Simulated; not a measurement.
# Se8Tb4Cu4, a composed functional: a self-consistent calculation at fixed positions

Program: an electronic-structure code (development build), plane waves with its own PAW datasets. The cell is a known structure type with other elements put in, at an estimated volume. It was generated, and needn't be a real material.

## Input

Lengths are in Å, energies in eV and positions fractional. Keys for the starting density, mixing and convergence are left out.

```yaml
crystal:
  lattice:
    - [6.69437519, 0.0, 0.0]
    - [0.0, 7.42244241, 0.0]
    - [-0.90306152, 0.0, 7.03975549]
  atoms:
    - { symbol: Se, position: [0.5803, 0.27443, 0.99971] }
    - { symbol: Se, position: [0.4197, 0.77443, 0.50029] }
    - { symbol: Se, position: [0.4197, 0.72557, 0.00029] }
    - { symbol: Se, position: [0.5803, 0.22557, 0.49971] }
    - { symbol: Se, position: [0.0974, 0.38968, 0.28011] }
    - { symbol: Se, position: [0.9026, 0.88968, 0.21989] }
    - { symbol: Se, position: [0.9026, 0.61032, 0.71989] }
    - { symbol: Se, position: [0.0974, 0.11032, 0.78011] }
    - { symbol: Tb, position: [0.30675, 0.04791, 0.19867] }
    - { symbol: Tb, position: [0.69325, 0.54791, 0.30133] }
    - { symbol: Tb, position: [0.69325, 0.95209, 0.80133] }
    - { symbol: Tb, position: [0.30675, 0.45209, 0.69867] }
    - { symbol: Cu, position: [0.074, 0.6609, 0.0508] }
    - { symbol: Cu, position: [0.926, 0.1609, 0.4492] }
    - { symbol: Cu, position: [0.926, 0.3391, 0.9492] }
    - { symbol: Cu, position: [0.074, 0.8391, 0.5508] }
kpoints:
  mp_grid: { grid: [3, 3, 3], shift: [0.5, 0.0, 0.0] }
magnetization:
  spin_polarized: false
scf:
  occupations: { method: fermi_dirac }
  lower_state_search: "off"
hamiltonian:
  pseudopotentials: { kind: paw }
  xc: { exchange: pbe, correlation: pbe }
basis:
  ecutwfc: 420
```

## Result

- Free energy: -110026.7270 eV per cell, -6876.6704 eV per atom (its zero depends on the PAW datasets)
- Energy extrapolated to zero smearing: -110025.0507 eV per cell
- Valence electrons: 280
- k-points at the start of the run: 10
- Spin: not polarised

Electrons near each atom are the smooth valence density's integral over a sphere (radii in Å: Se 1.40, Tb 1.40, Cu 1.40). The spheres may overlap, only waves up to 11 Å⁻¹ are summed, and the values aren't ionic charges.

| Atom | Electrons |
|---|---|
| Se 1 | 15.12 |
| Se 2 | 15.12 |
| Se 3 | 15.12 |
| Se 4 | 15.12 |
| Se 5 | 15.13 |
| Se 6 | 15.13 |
| Se 7 | 15.13 |
| Se 8 | 15.13 |
| Tb 9 | 16.78 |
| Tb 10 | 16.78 |
| Tb 11 | 16.78 |
| Tb 12 | 16.78 |
| Cu 13 | 18.57 |
| Cu 14 | 18.57 |
| Cu 15 | 18.57 |
| Cu 16 | 18.57 |

Long-wave Fourier components of the smooth valence density, as its integral over the cell times exp(-iG·r), in electrons:

| h k l | d, Å | Re | Im |
|---|---|---|---|
| 1 0 0 | 6.640 | 37.0 | 0.00 |
| 0 1 1 | 5.108 | -16.2 | 0.00 |
| 0 1 -1 | 5.108 | -16.2 | 0.00 |
| 1 1 0 | 4.949 | 15.1 | 0.00 |
| 1 -1 0 | 4.949 | -15.1 | 0.00 |
| 1 1 -1 | 4.242 | -1.33 | 0.00 |
| 1 -1 -1 | 4.242 | -1.33 | 0.00 |
| 1 1 1 | 3.879 | -41.9 | 0.00 |
| 1 -1 1 | 3.879 | -41.9 | 0.00 |
| 0 2 0 | 3.711 | -21.5 | 0.00 |
| 0 0 2 | 3.520 | 11.8 | 0.00 |
| 2 0 0 | 3.320 | 39.1 | 0.00 |
| 1 0 -2 | 3.288 | 16.0 | 0.00 |
| 0 2 1 | 3.283 | 0.78 | 0.00 |

This state isn't known to be the ground state.
